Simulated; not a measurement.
# H8Na2Ga2, RPBE: a self-consistent calculation at fixed positions

Program: an electronic-structure code (development build), plane waves with its own PAW datasets. The cell matches entry 1536153 of the Crystallography Open Database, at 1.031 times its volume per atom.

## Input

Lengths are in Å, energies in eV and positions fractional. Keys for the starting density, mixing and convergence are left out.

```yaml
crystal:
  lattice:
    - [3.548112, 3.261961, 0.0]
    - [3.548112, -3.261961, 0.0]
    - [0.0, 0.0, -7.118145]
  atoms:
    - { symbol: H, position: [0.1744, 0.1998, 0.75] }
    - { symbol: H, position: [0.8256, 0.8002, 0.25] }
    - { symbol: H, position: [0.1998, 0.1744, 0.25] }
    - { symbol: H, position: [0.8002, 0.8256, 0.75] }
    - { symbol: H, position: [0.6911, 0.3089, 0.572] }
    - { symbol: H, position: [0.3089, 0.6911, 0.072] }
    - { symbol: H, position: [0.3089, 0.6911, 0.428] }
    - { symbol: H, position: [0.6911, 0.3089, 0.928] }
    - { symbol: Na, position: [0.3534, 0.6466, 0.75] }
    - { symbol: Na, position: [0.6466, 0.3534, 0.25] }
    - { symbol: Ga, position: [0.839, 0.161, 0.75] }
    - { symbol: Ga, position: [0.161, 0.839, 0.25] }
kpoints:
  mp_grid: { grid: [4, 4, 3], shift: [0.0, 0.0, 0.0] }
magnetization:
  spin_polarized: false
scf:
  occupations: { method: fermi_dirac, width: 0.0376 }
  lower_state_search: "off"
hamiltonian:
  pseudopotentials: { kind: paw }
  xc: rpbe
basis:
  ecutwfc: 420
```

## Result

- Free energy: -10684.4513 eV per cell, -890.3709 eV per atom (its zero depends on the PAW datasets)
- Energy extrapolated to zero smearing: -10684.4513 eV per cell
- Valence electrons: 52
- k-points at the start of the run: 14
- Spin: not polarised

Electrons near each atom are the smooth valence density's integral over a sphere (radii in Å: H 0.66, Na 1.40, Ga 1.40). The spheres may overlap, only waves up to 11 Å⁻¹ are summed, and the values aren't ionic charges.

| Atom | Electrons |
|---|---|
| H 1 | 0.68 |
| H 2 | 0.68 |
| H 3 | 0.68 |
| H 4 | 0.68 |
| H 5 | 0.70 |
| H 6 | 0.70 |
| H 7 | 0.70 |
| H 8 | 0.70 |
| Na 9 | 8.19 |
| Na 10 | 8.19 |
| Ga 11 | 12.47 |
| Ga 12 | 12.47 |

Long-wave Fourier components of the smooth valence density, as its integral over the cell times exp(-iG·r), in electrons:

| h k l | d, Å | Re | Im |
|---|---|---|---|
| 0 1 0 | 4.803 | 2.47 | 0.00 |
| 1 0 0 | 4.803 | 2.47 | 0.00 |
| 0 1 1 | 3.981 | 7.43 | 0.00 |
| 0 1 -1 | 3.981 | -7.43 | 0.00 |
| 1 0 1 | 3.981 | -7.43 | 0.00 |
| 1 0 -1 | 3.981 | 7.43 | 0.00 |
| 0 0 2 | 3.559 | -35.0 | 0.00 |
| 1 1 0 | 3.548 | 34.7 | 0.00 |
| 1 -1 0 | 3.262 | -11.1 | 0.00 |
| 1 -1 1 | 2.965 | -28.6 | 0.00 |
| 1 -1 -1 | 2.965 | 28.6 | 0.00 |
| 0 1 2 | 2.860 | -3.25 | 0.00 |
| 0 1 -2 | 2.860 | -3.25 | 0.00 |
| 1 0 2 | 2.860 | -3.25 | 0.00 |

This state isn't known to be the ground state.
